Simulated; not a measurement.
# Th2Br8, r2SCAN: a self-consistent calculation at fixed positions

Program: an electronic-structure code (development build), plane waves with its own PAW datasets. The cell is strained, with displaced atoms. It was generated, and needn't be a real material.

## Input

Lengths are in Å, energies in eV and positions fractional. Keys for the starting density, mixing and convergence are left out.

```yaml
crystal:
  lattice:
    - [-4.418084, 4.39811, 3.984144]
    - [4.38927, -4.39034, 3.942878]
    - [4.463258, 4.435515, -3.975379]
  atoms:
    - { symbol: Th, position: [0.990292, 0.002609, 0.998008] }
    - { symbol: Th, position: [0.753853, 0.246988, 0.491526] }
    - { symbol: Br, position: [0.194365, 0.921829, 0.28104] }
    - { symbol: Br, position: [0.664063, 0.885677, 0.212369] }
    - { symbol: Br, position: [0.633435, 0.916272, 0.727567] }
    - { symbol: Br, position: [0.66343, 0.443379, 0.772381] }
    - { symbol: Br, position: [0.548328, 0.318364, 0.211355] }
    - { symbol: Br, position: [0.095183, 0.815937, 0.718807] }
    - { symbol: Br, position: [0.107585, 0.328233, 0.776805] }
    - { symbol: Br, position: [0.088973, 0.374951, 0.282708] }
kpoints:
  mp_grid: { grid: [3, 3, 3], shift: [0.0, 0.0, 0.5] }
magnetization:
  spin_polarized: false
scf:
  occupations: { method: methfessel_paxton, width: 0.1319 }
  lower_state_search: "off"
hamiltonian:
  pseudopotentials: { kind: paw }
  xc: r2scan
basis:
  ecutwfc: 500
```

## Result

- Free energy: -48847.8890 eV per cell, -4884.7889 eV per atom (its zero depends on the PAW datasets)
- Energy extrapolated to zero smearing: -48847.8890 eV per cell
- Valence electrons: 80
- k-points at the start of the run: 14
- Spin: not polarised

Electrons near each atom are the smooth valence density's integral over a sphere (radii in Å: Th 1.40, Br 1.40). The spheres may overlap, only waves up to 11 Å⁻¹ are summed, and the values aren't ionic charges.

| Atom | Electrons |
|---|---|
| Th 1 | 8.78 |
| Th 2 | 8.81 |
| Br 3 | 6.25 |
| Br 4 | 6.29 |
| Br 5 | 6.31 |
| Br 6 | 6.24 |
| Br 7 | 6.29 |
| Br 8 | 6.21 |
| Br 9 | 6.29 |
| Br 10 | 6.26 |

Long-wave Fourier components of the smooth valence density, as its integral over the cell times exp(-iG·r), in electrons:

| h k l | d, Å | Re | Im |
|---|---|---|---|
| 0 0 1 | 6.285 | 0.29 | -0.09 |
| 1 -1 0 | 6.221 | -0.47 | 0.80 |
| 1 0 -1 | 5.927 | 8.59 | -8.54 |
| 1 0 0 | 5.906 | 9.52 | 9.55 |
| 0 1 -1 | 5.894 | 10.4 | 9.29 |
| 0 1 0 | 5.884 | 10.7 | -10.3 |
| 1 -1 -1 | 4.426 | 14.4 | -0.12 |
| 1 -1 1 | 4.417 | 14.2 | 1.23 |
| 1 1 -1 | 3.963 | -1.73 | -0.02 |
| 1 0 -2 | 3.560 | 1.26 | 0.67 |
| 0 1 -2 | 3.550 | 0.23 | -0.93 |
| 1 0 1 | 3.546 | 0.28 | -0.06 |
| 0 1 1 | 3.544 | 0.93 | 0.97 |
| 2 -1 -1 | 3.539 | 1.48 | 1.53 |

This state isn't known to be the ground state.
